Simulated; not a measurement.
# Mn5Gd, a composed functional: a self-consistent calculation at fixed positions

Program: an electronic-structure code (development build), plane waves with its own PAW datasets. The cell is a known structure type with other elements put in, at an estimated volume. It was generated, and needn't be a real material.

## Input

Lengths are in Å, energies in eV and positions fractional. Keys for the starting density, mixing and convergence are left out.

```yaml
crystal:
  lattice:
    - [4.99131275, 0.0, 0.0]
    - [-2.49565588, 4.32260744, 0.0]
    - [0.0, 0.0, 4.09510429]
  atoms:
    - { symbol: Mn, position: [0.3333, 0.6667, 0.0] }
    - { symbol: Mn, position: [0.6666, 0.3333, 0.0] }
    - { symbol: Gd, position: [0.0, 0.0, 0.0] }
    - { symbol: Mn, position: [0.5, 0.0, 0.5] }
    - { symbol: Mn, position: [0.5, 0.5, 0.5] }
    - { symbol: Mn, position: [0.0, 0.5, 0.5] }
kpoints:
  mp_grid: { grid: [4, 4, 5], shift: [0.0, 0.0, 0.5] }
magnetization:
  spin_polarized: false
scf:
  occupations: { method: fermi_dirac, width: 0.072 }
  lower_state_search: standard
hamiltonian:
  pseudopotentials: { kind: paw }
  xc: { exchange: r2scan, correlation: pbe }
basis:
  ecutwfc: 500
```

## Result

- Free energy: -28849.8257 eV per cell, -4808.3043 eV per atom (its zero depends on the PAW datasets)
- Energy extrapolated to zero smearing: -28849.7343 eV per cell
- Valence electrons: 93
- k-points at the start of the run: 42 (the crystal's symmetry wasn't imposed)
- Spin: not polarised

Electrons near each atom are the smooth valence density's integral over a sphere (radii in Å: Mn 1.40, Gd 1.40). The spheres may overlap, only waves up to 11 Å⁻¹ are summed, and the values aren't ionic charges.

| Atom | Electrons |
|---|---|
| Mn 1 | 14.80 |
| Mn 2 | 14.80 |
| Gd 3 | 15.95 |
| Mn 4 | 14.84 |
| Mn 5 | 14.84 |
| Mn 6 | 14.84 |

Long-wave Fourier components of the smooth valence density, as its integral over the cell times exp(-iG·r), in electrons:

| h k l | d, Å | Re | Im |
|---|---|---|---|
| 0 1 0 | 4.323 | -11.3 | 0.00 |
| 1 0 0 | 4.323 | -11.4 | 0.00 |
| 1 -1 0 | 4.323 | -11.4 | 0.00 |
| 0 0 1 | 4.095 | 0.94 | 0.00 |
| 0 1 1 | 2.973 | 10.4 | 0.00 |
| 0 1 -1 | 2.973 | 10.4 | 0.00 |
| 1 0 1 | 2.973 | 10.4 | 0.00 |
| 1 0 -1 | 2.973 | 10.4 | 0.00 |
| 1 -1 1 | 2.973 | 10.4 | 0.00 |
| 1 -1 -1 | 2.973 | 10.4 | 0.00 |
| 1 1 0 | 2.496 | 17.9 | 0.01 |
| 1 -2 0 | 2.496 | 17.9 | 0.01 |
| 2 -1 0 | 2.496 | 17.9 | 0.01 |
| 0 2 0 | 2.161 | 23.4 | 0.00 |

This state isn't known to be the ground state.
